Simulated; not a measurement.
# Ti2O4, r2SCANh: a self-consistent calculation at fixed positions

Program: an electronic-structure code (development build), plane waves with its own PAW datasets. The cell is strained, with displaced atoms. It was generated, and needn't be a real material.

## Input

Lengths are in Å, energies in eV and positions fractional. Keys for the starting density, mixing and convergence are left out.

```yaml
crystal:
  lattice:
    - [-1.93204962, 1.88111835, 4.88259162]
    - [1.86978493, -1.94919325, 4.88490103]
    - [1.94268209, 1.95982571, -4.90964978]
  atoms:
    - { symbol: Ti, position: [0.98838592, 0.01257209, 0.96134851], spin: 1.0 }
    - { symbol: Ti, position: [0.72630323, 0.21917724, 0.48013321], spin: 1.0 }
    - { symbol: O, position: [0.18733959, 0.22670534, 0.05425358], spin: 0.0 }
    - { symbol: O, position: [0.92482315, 0.43632712, 0.50492758], spin: 0.0 }
    - { symbol: O, position: [0.62208364, 0.06436601, 0.52885821], spin: 0.0 }
    - { symbol: O, position: [0.80629267, 0.81957996, 0.99570532], spin: 0.0 }
kpoints:
  mp_grid: { grid: [3, 3, 4], shift: [0, 0, 0] }
magnetization:
  spin_polarized: true
scf:
  occupations: { method: cold, width: 0.061 }
hamiltonian:
  pseudopotentials: { kind: paw }
  xc: r2scanh
basis:
  ecutwfc: 500
```

## Result

The hybrid ran on the mesh above. Its free energy and density were then corrected to a 5×5×7 mesh, by adding the change that an r2SCAN run showed between the two meshes.

- Free energy: -7284.6991 eV per cell, -1214.1165 eV per atom (its zero depends on the PAW datasets)
- Valence electrons: 48
- k-points at the start of the run: 19
- Spin: collinear, with every site's spin moment under 0.01 μB

Electrons near each atom are the smooth valence density's integral over a sphere (radii in Å: Ti 1.40, O 0.95). The spheres may overlap, only waves up to 11 Å⁻¹ are summed, and the values aren't ionic charges.

| Atom | Electrons |
|---|---|
| Ti 1 | 12.97 |
| Ti 2 | 13.14 |
| O 3 | 6.07 |
| O 4 | 5.75 |
| O 5 | 6.23 |
| O 6 | 5.74 |

Long-wave Fourier components of the smooth valence density, as its integral over the cell times exp(-iG·r), in electrons:

| h k l | d, Å | Re | Im |
|---|---|---|---|
| 1 1 -1 | 4.883 | -0.94 | -4.67 |
| 0 1 -1 | 3.591 | 11.4 | 8.75 |
| 1 0 -1 | 3.567 | 13.0 | -13.5 |
| 1 0 0 | 3.557 | 11.3 | 14.3 |
| 0 1 0 | 3.536 | 12.2 | -12.7 |
| 0 0 1 | 2.713 | -0.32 | 0.35 |
| 1 -1 0 | 2.698 | 0.08 | 3.90 |
| 1 2 -2 | 2.501 | -1.25 | -2.00 |
| 2 1 -2 | 2.491 | -4.28 | -6.18 |
| 2 1 -1 | 2.466 | 2.33 | 0.59 |
| 1 2 -1 | 2.460 | -4.25 | -3.33 |
| 2 2 -2 | 2.442 | 7.14 | -0.18 |
| 1 1 -2 | 2.391 | 2.38 | -3.30 |
| 0 2 -1 | 2.362 | 0.06 | -0.64 |

This state isn't known to be the ground state. A hybrid can settle in a wrong state on a partly filled d or f shell, so these values are doubtful.
